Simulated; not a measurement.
# F2Sr2S2Cu2, a composed functional: a self-consistent calculation at fixed positions

Program: an electronic-structure code (development build), plane waves with its own PAW datasets. The cell is a known structure type with other elements put in, at an estimated volume. It was generated, and needn't be a real material.

## Input

Lengths are in Å, energies in eV and positions fractional. Keys for the starting density, mixing and convergence are left out.

```yaml
crystal:
  lattice:
    - [4.035803, 0.0, 0.0]
    - [0.0, 4.035803, 0.0]
    - [0.0, 0.0, 8.782813]
  atoms:
    - { symbol: F, position: [0.25, 0.75, 0.5] }
    - { symbol: F, position: [0.75, 0.25, 0.5] }
    - { symbol: Sr, position: [0.25, 0.25, 0.1601] }
    - { symbol: Sr, position: [0.75, 0.75, 0.8399] }
    - { symbol: S, position: [0.25, 0.25, 0.6708] }
    - { symbol: S, position: [0.75, 0.75, 0.3292] }
    - { symbol: Cu, position: [0.25, 0.75, 0.0] }
    - { symbol: Cu, position: [0.75, 0.25, 0.0] }
kpoints:
  mp_grid: { grid: [5, 5, 2], shift: [0.0, 0.0, 0.5] }
magnetization:
  spin_polarized: false
scf:
  occupations: { method: fermi_dirac }
  lower_state_search: "off"
hamiltonian:
  pseudopotentials: { kind: paw }
  xc:
    exchange: { pbe: { weight: 1.0, kappa: 0.745, mu: 0.1619 } }
    correlation: lda
basis:
  ecutwfc: 420
```

## Result

- Free energy: -23796.4937 eV per cell, -2974.5617 eV per atom (its zero depends on the PAW datasets)
- Energy extrapolated to zero smearing: -23796.3179 eV per cell
- Valence electrons: 84
- k-points at the start of the run: 6
- Spin: not polarised

Electrons near each atom are the smooth valence density's integral over a sphere (radii in Å: F 0.96, Sr 1.40, S 1.32, Cu 1.40). The spheres may overlap, only waves up to 11 Å⁻¹ are summed, and the values aren't ionic charges.

| Atom | Electrons |
|---|---|
| F 1 | 6.54 |
| F 2 | 6.54 |
| Sr 3 | 8.41 |
| Sr 4 | 8.41 |
| S 5 | 4.89 |
| S 6 | 4.89 |
| Cu 7 | 18.74 |
| Cu 8 | 18.74 |

Long-wave Fourier components of the smooth valence density, as its integral over the cell times exp(-iG·r), in electrons:

| h k l | d, Å | Re | Im |
|---|---|---|---|
| 0 0 1 | 8.783 | 27.2 | 0.00 |
| 0 0 2 | 4.391 | 35.8 | 0.00 |
| 0 1 1 | 3.667 | -3.58 | 0.00 |
| 0 1 -1 | 3.667 | 3.58 | 0.00 |
| 1 0 1 | 3.667 | -3.58 | 0.00 |
| 1 0 -1 | 3.667 | 3.58 | 0.00 |
| 0 1 2 | 2.971 | -12.4 | 0.00 |
| 0 1 -2 | 2.971 | 12.4 | 0.00 |
| 1 0 2 | 2.971 | -12.4 | 0.00 |
| 1 0 -2 | 2.971 | 12.4 | 0.00 |
| 0 0 3 | 2.928 | 14.0 | 0.00 |
| 1 1 0 | 2.854 | 25.8 | 0.00 |
| 1 -1 0 | 2.854 | -25.8 | 0.00 |
| 1 1 1 | 2.714 | 15.0 | 0.00 |

This state isn't known to be the ground state.
